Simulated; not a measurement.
# I2Na2O4F4LiP2H2, PBE: a self-consistent calculation at fixed positions

Program: an electronic-structure code (development build), plane waves with its own PAW datasets. The cell is a stack of two films. It was generated, and needn't be a real material.

## Input

Lengths are in Å, energies in eV and positions fractional. Keys for the starting density, mixing and convergence are left out.

```yaml
crystal:
  lattice:
    - [5.114939, -0.000247, -0.023877]
    - [-0.123055, -5.174704, -0.02425]
    - [-0.047907, 0.049804, 10.458029]
  atoms:
    - { symbol: I, position: [0.498905, 0.834574, 0.644926] }
    - { symbol: I, position: [0.554726, 0.753655, 0.289141] }
    - { symbol: Na, position: [0.032934, 0.283841, 0.107861] }
    - { symbol: Na, position: [0.02536, 0.286624, 0.472985] }
    - { symbol: O, position: [0.324867, 0.982853, 0.067346] }
    - { symbol: O, position: [0.712437, 0.606097, 0.424671] }
    - { symbol: O, position: [0.703858, 0.610824, 0.150333] }
    - { symbol: O, position: [0.35257, 0.981511, 0.508563] }
    - { symbol: F, position: [0.196324, 0.540846, 0.647152] }
    - { symbol: F, position: [0.83262, 0.04937, 0.28713] }
    - { symbol: F, position: [0.272828, 0.458465, 0.289773] }
    - { symbol: F, position: [0.778793, 0.122983, 0.647908] }
    - { symbol: Li, position: [0.954866, 0.351803, 0.887957] }
    - { symbol: P, position: [0.157697, 0.861084, 0.827842] }
    - { symbol: P, position: [0.778216, 0.854465, 0.947254] }
    - { symbol: H, position: [0.476139, 0.601555, 0.887165] }
    - { symbol: H, position: [0.463895, 0.112492, 0.882356] }
kpoints:
  mp_grid: { grid: [4, 4, 2], shift: [0.5, 0.5, 0.5] }
magnetization:
  spin_polarized: false
scf:
  occupations: { method: fermi_dirac }
  lower_state_search: "off"
hamiltonian:
  pseudopotentials: { kind: paw }
  xc: pbe
basis:
  ecutwfc: 420
```

## Result

- Free energy: -25237.9651 eV per cell, -1484.5862 eV per atom (its zero depends on the PAW datasets)
- Energy extrapolated to zero smearing: -25237.8783 eV per cell
- Valence electrons: 119
- k-points at the start of the run: 16
- Spin: not polarised

Electrons near each atom are the smooth valence density's integral over a sphere (radii in Å: I 1.40, Na 1.40, O 0.95, F 0.96, Li 1.40, P 1.39, H 0.66). The spheres may overlap, only waves up to 11 Å⁻¹ are summed, and the values aren't ionic charges.

| Atom | Electrons |
|---|---|
| I 1 | 15.43 |
| I 2 | 15.71 |
| Na 3 | 8.33 |
| Na 4 | 8.28 |
| O 5 | 5.34 |
| O 6 | 5.70 |
| O 7 | 5.70 |
| O 8 | 5.71 |
| F 9 | 6.66 |
| F 10 | 6.69 |
| F 11 | 6.69 |
| F 12 | 6.68 |
| Li 13 | 2.38 |
| P 14 | 4.23 |
| P 15 | 4.12 |
| H 16 | 0.50 |
| H 17 | 0.49 |

Long-wave Fourier components of the smooth valence density, as its integral over the cell times exp(-iG·r), in electrons:

| h k l | d, Å | Re | Im |
|---|---|---|---|
| 0 0 1 | 10.457 | -19.3 | -13.2 |
| 0 0 2 | 5.229 | -9.39 | -14.8 |
| 0 1 0 | 5.175 | 7.46 | 15.1 |
| 1 0 0 | 5.113 | -10.9 | 3.12 |
| 0 1 -1 | 4.655 | 1.11 | -14.8 |
| 0 1 1 | 4.620 | -0.53 | 5.21 |
| 1 0 -1 | 4.611 | 1.64 | -1.33 |
| 1 0 1 | 4.577 | 17.7 | -0.17 |
| 0 1 -2 | 3.696 | 5.51 | -8.81 |
| 1 -1 0 | 3.681 | -3.96 | 42.2 |
| 1 0 -2 | 3.673 | 18.3 | -10.6 |
| 0 1 2 | 3.660 | 2.47 | -20.8 |
| 1 0 2 | 3.639 | 7.14 | -2.96 |
| 1 1 0 | 3.595 | -15.3 | -32.3 |

This state isn't known to be the ground state.
